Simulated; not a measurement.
# Nb2N2, PBE +U: a self-consistent calculation at fixed positions

Program: an electronic-structure code (development build), plane waves with its own PAW datasets. The cell is a known structure type with other elements put in, at an estimated volume. It was generated, and needn't be a real material.

## Input

Lengths are in Å, energies in eV and positions fractional. Keys for the starting density, mixing and convergence are left out.

```yaml
crystal:
  lattice:
    - [4.46882011, 2.23441006, 2.23441006]
    - [2.23441006, 4.46882011, 2.23441006]
    - [2.23441006, 2.23441006, 4.46882011]
  atoms:
    - { symbol: Nb, position: [0.0, 0.0, 0.0], spin: 2.0 }
    - { symbol: Nb, position: [0.5, 0.5, 0.5], spin: 2.0 }
    - { symbol: "N", position: [0.25, 0.25, 0.25] }
    - { symbol: "N", position: [0.75, 0.75, 0.75] }
kpoints:
  mp_grid: { grid: [7, 7, 7], shift: [0.0, 0.0, 0.0] }
magnetization:
  spin_polarized: true
scf:
  occupations: { method: fermi_dirac }
hamiltonian:
  pseudopotentials: { kind: paw }
  xc: pbe
  hubbard:
    projectors: all-electron-ortho-atomic
    sites: [{ species: Nb, l: d, u_eff: 2.09 }]
basis:
  ecutwfc: 420
```

## Result

- Free energy: -9871.5188 eV per cell, -2467.8797 eV per atom (its zero depends on the PAW datasets)
- Energy extrapolated to zero smearing: -9871.4828 eV per cell
- Valence electrons: 36
- k-points at the start of the run: 44
- Spin: collinear, with every site's spin moment under 0.01 μB

Electrons near each atom are the smooth valence density's integral over a sphere (radii in Å: Nb 1.40, N 1.02). The spheres may overlap, only waves up to 11 Å⁻¹ are summed, and the values aren't ionic charges.

| Atom | Electrons |
|---|---|
| Nb 1 | 11.58 |
| Nb 2 | 11.58 |
| N 3 | 5.03 |
| N 4 | 5.03 |

Long-wave Fourier components of the smooth valence density, as its integral over the cell times exp(-iG·r), in electrons:

| h k l | d, Å | Re | Im |
|---|---|---|---|
| 2 2 2 | 2.580 | 5.28 | 0.00 |
| 1 0 1 | 2.580 | 5.29 | 0.00 |
| 0 1 1 | 2.580 | 5.29 | 0.00 |
| 1 1 0 | 2.580 | 5.29 | 0.00 |
| 1 1 2 | 2.234 | 14.0 | 0.00 |
| 2 1 1 | 2.234 | 14.0 | 0.00 |
| 1 2 1 | 2.234 | 14.0 | 0.00 |
| 3 3 2 | 1.580 | 6.65 | 0.00 |
| 3 2 3 | 1.580 | 6.65 | 0.00 |
| 2 3 3 | 1.580 | 6.65 | 0.00 |
| 1 -1 0 | 1.580 | 6.65 | 0.00 |
| 1 0 -1 | 1.580 | 6.65 | 0.00 |
| 0 1 -1 | 1.580 | 6.65 | 0.00 |
| 4 3 3 | 1.347 | 0.95 | 0.00 |

This state isn't known to be the ground state.
